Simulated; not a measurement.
# Tb2Cl2O4H4, PBE: a self-consistent calculation at fixed positions

Program: an electronic-structure code (development build), plane waves with its own PAW datasets. The cell is a slab in vacuum. It was generated, and needn't be a real material.

## Input

Lengths are in Å, energies in eV and positions fractional. Keys for the starting density, mixing and convergence are left out.

```yaml
crystal:
  lattice:
    - [6.002908, 0.0, 0.0]
    - [-2.289631, -6.941086, 0.0]
    - [0.0, 0.0, 14.407431]
  atoms:
    - { symbol: Tb, position: [0.301358, 0.093963, 0.019877] }
    - { symbol: Tb, position: [0.658856, 0.765946, 0.079436] }
    - { symbol: Cl, position: [0.171407, 0.196571, 0.199477] }
    - { symbol: Cl, position: [0.721222, 0.435994, 0.115612] }
    - { symbol: O, position: [0.063975, 0.806259, 0.090634] }
    - { symbol: O, position: [0.890674, 0.063702, 0.015129] }
    - { symbol: H, position: [0.098661, 0.7064, 0.059957] }
    - { symbol: H, position: [0.855404, 0.171873, 0.050561] }
    - { symbol: O, position: [0.507445, 0.993413, 0.141873] }
    - { symbol: O, position: [0.363146, 0.615265, 0.179952] }
    - { symbol: H, position: [0.610405, 0.102334, 0.173163] }
    - { symbol: H, position: [0.252945, 0.524543, 0.147359] }
kpoints:
  mp_grid: { grid: [3, 3, 1], shift: [0.0, 0.5, 0.0] }
magnetization:
  spin_polarized: false
scf:
  occupations: { method: fermi_dirac }
  lower_state_search: "off"
hamiltonian:
  pseudopotentials: { kind: paw }
  xc: pbe
basis:
  ecutwfc: 420
```

## Result

- Free energy: -24374.9906 eV per cell, -2031.2492 eV per atom (its zero depends on the PAW datasets)
- Energy extrapolated to zero smearing: -24374.1439 eV per cell
- Valence electrons: 80
- k-points at the start of the run: 5
- Spin: not polarised

Electrons near each atom are the smooth valence density's integral over a sphere (radii in Å: Tb 1.40, Cl 1.28, O 0.95, H 0.66). The spheres may overlap, only waves up to 11 Å⁻¹ are summed, and the values aren't ionic charges.

| Atom | Electrons |
|---|---|
| Tb 1 | 16.78 |
| Tb 2 | 16.86 |
| Cl 3 | 6.10 |
| Cl 4 | 6.21 |
| O 5 | 5.83 |
| O 6 | 5.76 |
| H 7 | 1.17 |
| H 8 | 0.93 |
| O 9 | 5.81 |
| O 10 | 5.76 |
| H 11 | 1.08 |
| H 12 | 1.23 |

Long-wave Fourier components of the smooth valence density, as its integral over the cell times exp(-iG·r), in electrons:

| h k l | d, Å | Re | Im |
|---|---|---|---|
| 0 0 1 | 14.407 | 61.5 | -38.7 |
| 0 0 2 | 7.204 | 24.8 | -47.8 |
| 0 1 0 | 6.941 | 20.8 | 5.89 |
| 0 1 1 | 6.253 | 25.9 | 2.78 |
| 0 1 -1 | 6.253 | 14.4 | 8.34 |
| 1 0 0 | 5.701 | -10.9 | -3.83 |
| 1 0 1 | 5.301 | -9.20 | 7.16 |
| 1 0 -1 | 5.301 | -6.10 | -7.85 |
| 1 -1 0 | 5.293 | 15.5 | -3.52 |
| 0 1 2 | 4.998 | 31.1 | -3.53 |
| 0 1 -2 | 4.998 | 5.83 | 6.95 |
| 1 -1 1 | 4.968 | 16.2 | -11.8 |
| 1 -1 -1 | 4.968 | 9.52 | -1.22 |
| 0 0 3 | 4.803 | 1.32 | -31.6 |

This state isn't known to be the ground state.
